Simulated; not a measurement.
# Nb2C2, r2SCAN with spin-orbit coupling: a self-consistent calculation at fixed positions

Program: an electronic-structure code (development build), plane waves with its own PAW datasets. The cell is a known structure type with other elements put in, at an estimated volume. It was generated, and needn't be a real material.

## Input

Lengths are in Å, energies in eV and positions fractional. Keys for the starting density, mixing and convergence are left out.

```yaml
crystal:
  lattice:
    - [2.278644, 2.278644, 4.557288]
    - [-2.278644, 2.278644, 0.0]
    - [2.278644, 2.278644, 0.0]
  atoms:
    - { symbol: Nb, position: [0.0, 0.0, 0.0], spin: 1, spin_axis: [0.70711, 0.70711, 0.0] }
    - { symbol: Nb, position: [0.5, 0.5, 0.0], spin: 1, spin_axis: [0.70711, 0.70711, 0.0] }
    - { symbol: C, position: [0.0, 0.5, 0.5] }
    - { symbol: C, position: [0.5, 0.0, 0.5] }
kpoints:
  mp_grid: { grid: [4, 6, 7], shift: [0.0, 0.0, 0.0] }
magnetization:
  noncollinear: true
  spin_orbit: true
scf:
  occupations: { method: fermi_dirac, width: 0.0104 }
hamiltonian:
  pseudopotentials: { kind: paw_fr }
  xc: r2scan
basis:
  ecutwfc: 500
```

## Result

- Free energy: -9622.2856 eV per cell, -2405.5714 eV per atom (its zero depends on the PAW datasets)
- Energy extrapolated to zero smearing: -9622.2853 eV per cell
- Valence electrons: 34
- k-points at the start of the run: 60
- Spin: spinor wavefunctions, with every site's spin moment under 0.01 μB

Electrons near each atom are the smooth valence density's integral over a sphere (radii in Å: Nb 1.40, C 1.06). The spheres may overlap, only waves up to 11 Å⁻¹ are summed, and the values aren't ionic charges.

| Atom | Electrons |
|---|---|
| Nb 1 | 11.50 |
| Nb 2 | 11.50 |
| C 3 | 3.93 |
| C 4 | 3.93 |

Long-wave Fourier components of the smooth valence density, as its integral over the cell times exp(-iG·r), in electrons:

| h k l | d, Å | Re | Im |
|---|---|---|---|
| 0 0 1 | 2.631 | 7.35 | 0.00 |
| 1 1 0 | 2.631 | 7.34 | 0.00 |
| 1 -1 0 | 2.631 | 7.34 | 0.00 |
| 2 0 1 | 2.631 | 7.35 | 0.00 |
| 1 1 1 | 2.279 | 12.5 | 0.00 |
| 1 -1 1 | 2.279 | 12.5 | 0.00 |
| 2 0 0 | 2.279 | 12.5 | 0.00 |
| 3 1 1 | 1.611 | 5.61 | 0.00 |
| 3 -1 1 | 1.611 | 5.61 | 0.00 |
| 0 2 0 | 1.611 | 5.60 | 0.00 |
| 1 1 -1 | 1.611 | 5.62 | 0.00 |
| 1 -1 -1 | 1.611 | 5.62 | 0.00 |
| 2 0 2 | 1.611 | 5.63 | 0.00 |
| 2 0 -1 | 1.374 | 2.13 | 0.00 |

This state isn't known to be the ground state.
